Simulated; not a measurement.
# W4, PBE: a self-consistent calculation at fixed positions

Program: an electronic-structure code (development build), plane waves with its own PAW datasets. The cell is strained, with displaced atoms. It was generated, and needn't be a real material.

## Input

Lengths are in Å, energies in eV and positions fractional. Keys for the starting density, mixing and convergence are left out.

```yaml
crystal:
  lattice:
    - [-1.581716, 1.567695, 4.703079]
    - [3.126794, -0.001565, 3.123695]
    - [-0.003656, 3.125463, 0.002091]
  atoms:
    - { symbol: W, position: [0.024704, 0.009255, 0.945358] }
    - { symbol: W, position: [0.026335, 0.500696, 0.461986] }
    - { symbol: W, position: [0.501744, 0.243234, 0.763626] }
    - { symbol: W, position: [0.488482, 0.777433, 0.27087] }
kpoints:
  mp_grid: { grid: [4, 5, 6], shift: [0.5, 0.5, 0.5] }
magnetization:
  spin_polarized: false
scf:
  occupations: { method: fermi_dirac }
  lower_state_search: "off"
hamiltonian:
  pseudopotentials: { kind: paw }
  xc: pbe
basis:
  ecutwfc: 420
```

## Result

- Free energy: -41538.4476 eV per cell, -10384.6119 eV per atom (its zero depends on the PAW datasets)
- Energy extrapolated to zero smearing: -41538.4121 eV per cell
- Valence electrons: 56
- k-points at the start of the run: 60
- Spin: not polarised

Electrons near each atom are the smooth valence density's integral over a sphere (radii in Å: W 1.40). The spheres may overlap, only waves up to 11 Å⁻¹ are summed, and the values aren't ionic charges.

| Atom | Electrons |
|---|---|
| W 1 | 12.88 |
| W 2 | 12.82 |
| W 3 | 12.86 |
| W 4 | 12.88 |

Long-wave Fourier components of the smooth valence density, as its integral over the cell times exp(-iG·r), in electrons:

| h k l | d, Å | Re | Im |
|---|---|---|---|
| 1 0 0 | 4.443 | -0.24 | -3.94 |
| 0 1 0 | 3.959 | 2.05 | -0.65 |
| 1 1 0 | 3.956 | -1.35 | -0.37 |
| 1 0 1 | 2.951 | -0.38 | 0.86 |
| 0 0 1 | 2.946 | -0.55 | 0.77 |
| 0 1 -1 | 2.553 | -0.61 | -4.35 |
| 1 1 1 | 2.551 | 0.10 | 2.94 |
| 1 -1 0 | 2.462 | -1.65 | 0.20 |
| 2 1 0 | 2.459 | 0.24 | -0.19 |
| 2 0 0 | 2.221 | 18.4 | -2.40 |
| 1 -1 1 | 2.216 | 18.6 | 1.40 |
| 2 1 1 | 2.214 | 18.7 | -1.62 |
| 1 1 -1 | 2.211 | 17.6 | -3.64 |
| 0 1 1 | 2.211 | 18.2 | 0.80 |

This state isn't known to be the ground state.
